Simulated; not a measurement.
# P5W, r2SCAN: a self-consistent calculation at fixed positions

Program: an electronic-structure code (development build), plane waves with its own PAW datasets. The cell is a crystal's, with a point defect. It was generated, and needn't be a real material.

## Input

Lengths are in Å, energies in eV and positions fractional. Keys for the starting density, mixing and convergence are left out.

```yaml
crystal:
  lattice:
    - [3.144375, -0.062174, 0.029938]
    - [1.681805, -5.712616, 0.089976]
    - [-0.047044, 0.066851, -5.034785]
  atoms:
    - { symbol: P, position: [0.473845, 0.133351, 0.890294] }
    - { symbol: P, position: [0.489851, 0.901013, 0.388491] }
    - { symbol: P, position: [0.362656, 0.411763, 0.197511] }
    - { symbol: P, position: [0.759158, 0.593209, 0.744853] }
    - { symbol: W, position: [0.149506, 0.799556, 0.041962] }
    - { symbol: P, position: [0.910301, 0.218418, 0.539423] }
kpoints:
  mp_grid: { grid: [6, 3, 4], shift: [0.0, 0.0, 0.5] }
magnetization:
  spin_polarized: false
scf:
  occupations: { method: gaussian, width: 0.1657 }
  lower_state_search: "off"
hamiltonian:
  pseudopotentials: { kind: paw }
  xc: r2scan
basis:
  ecutwfc: 500
```

## Result

- Free energy: -14191.0213 eV per cell, -2365.1702 eV per atom (its zero depends on the PAW datasets)
- Energy extrapolated to zero smearing: -14191.0024 eV per cell
- Valence electrons: 39
- k-points at the start of the run: 36
- Spin: not polarised

Electrons near each atom are the smooth valence density's integral over a sphere (radii in Å: P 1.39, W 1.40). The spheres may overlap, only waves up to 11 Å⁻¹ are summed, and the values aren't ionic charges.

| Atom | Electrons |
|---|---|
| P 1 | 4.92 |
| P 2 | 4.99 |
| P 3 | 4.78 |
| P 4 | 4.73 |
| W 5 | 12.93 |
| P 6 | 4.76 |

Long-wave Fourier components of the smooth valence density, as its integral over the cell times exp(-iG·r), in electrons:

| h k l | d, Å | Re | Im |
|---|---|---|---|
| 0 1 0 | 5.677 | 3.50 | 6.86 |
| 0 0 1 | 5.033 | 8.27 | -1.91 |
| 0 1 -1 | 3.815 | -1.10 | 8.74 |
| 0 1 1 | 3.718 | 3.65 | 6.70 |
| 1 1 0 | 3.059 | 4.80 | 1.40 |
| 1 0 0 | 2.999 | 1.29 | -5.12 |
| 0 2 0 | 2.838 | -5.45 | 3.21 |
| 1 1 -1 | 2.643 | 3.23 | 6.74 |
| 1 0 -1 | 2.588 | 5.69 | -5.91 |
| 1 1 1 | 2.586 | 6.63 | 1.97 |
| 1 0 1 | 2.564 | -1.14 | -5.63 |
| 0 0 2 | 2.516 | 4.35 | -2.04 |
| 0 2 -1 | 2.500 | -8.07 | 1.69 |
| 1 2 0 | 2.465 | 0.42 | 4.31 |

This state isn't known to be the ground state.
